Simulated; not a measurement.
# CdTi3, a composed functional: a self-consistent calculation at fixed positions

Program: an electronic-structure code (development build), plane waves with its own PAW datasets. The cell is a known structure type with other elements put in, then strained and with its atoms displaced. It was generated, and needn't be a real material.

## Input

Lengths are in Å, energies in eV and positions fractional. Keys for the starting density, mixing and convergence are left out.

```yaml
crystal:
  lattice:
    - [4.926059, 0.130017, 0.062059]
    - [0.130017, 5.037416, -0.065493]
    - [0.062059, -0.065493, 5.172507]
  atoms:
    - { symbol: Cd, position: [0.030525, 0.991527, 0.962636] }
    - { symbol: Ti, position: [0.513598, 0.01217, 0.530189] }
    - { symbol: Ti, position: [0.022692, 0.468022, 0.481285] }
    - { symbol: Ti, position: [0.477107, 0.497417, 0.036034] }
kpoints:
  mp_grid: { grid: [2, 2, 2], shift: [0, 0, 0] }
magnetization:
  spin_polarized: false
scf:
  occupations: { method: methfessel_paxton, width: 0.0912 }
hamiltonian:
  pseudopotentials: { kind: paw }
  xc: { exchange: pbe, correlation: pbe, exx: { coeff: 0.119 } }
basis:
  ecutwfc: 420
```

## Result

The hybrid ran on the mesh above. Its free energy and density were then corrected to a 4×4×4 mesh, by adding the change that a PBE run showed between the two meshes.

- Free energy: -15748.2064 eV per cell, -3937.0516 eV per atom (its zero depends on the PAW datasets)
- Valence electrons: 56
- k-points at the start of the run: 8
- Spin: not polarised

Electrons near each atom are the smooth valence density's integral over a sphere (radii in Å: Cd 1.40, Ti 1.40). The spheres may overlap, only waves up to 11 Å⁻¹ are summed, and the values aren't ionic charges.

| Atom | Electrons |
|---|---|
| Cd 1 | 18.57 |
| Ti 2 | 10.25 |
| Ti 3 | 10.27 |
| Ti 4 | 10.25 |

Long-wave Fourier components of the smooth valence density, as its integral over the cell times exp(-iG·r), in electrons:

| h k l | d, Å | Re | Im |
|---|---|---|---|
| 0 0 1 | 5.170 | 6.94 | 2.46 |
| 0 1 0 | 5.031 | 7.51 | -1.99 |
| 1 0 0 | 4.920 | 7.09 | -5.25 |
| 0 1 -1 | 3.655 | 6.98 | -4.95 |
| 1 1 0 | 3.614 | 6.77 | 0.13 |
| 1 0 1 | 3.611 | 6.63 | -0.66 |
| 0 1 1 | 3.558 | 6.45 | 10.7 |
| 1 0 -1 | 3.519 | 6.45 | -6.11 |
| 1 -1 0 | 3.428 | 6.86 | 0.16 |
| 1 1 -1 | 2.962 | 32.9 | -2.44 |
| 1 1 1 | 2.962 | 33.9 | -0.33 |
| 1 -1 1 | 2.906 | 33.6 | -3.75 |
| 1 -1 -1 | 2.811 | 30.2 | -5.34 |
| 0 0 2 | 2.585 | 28.3 | 1.82 |

This state isn't known to be the ground state.
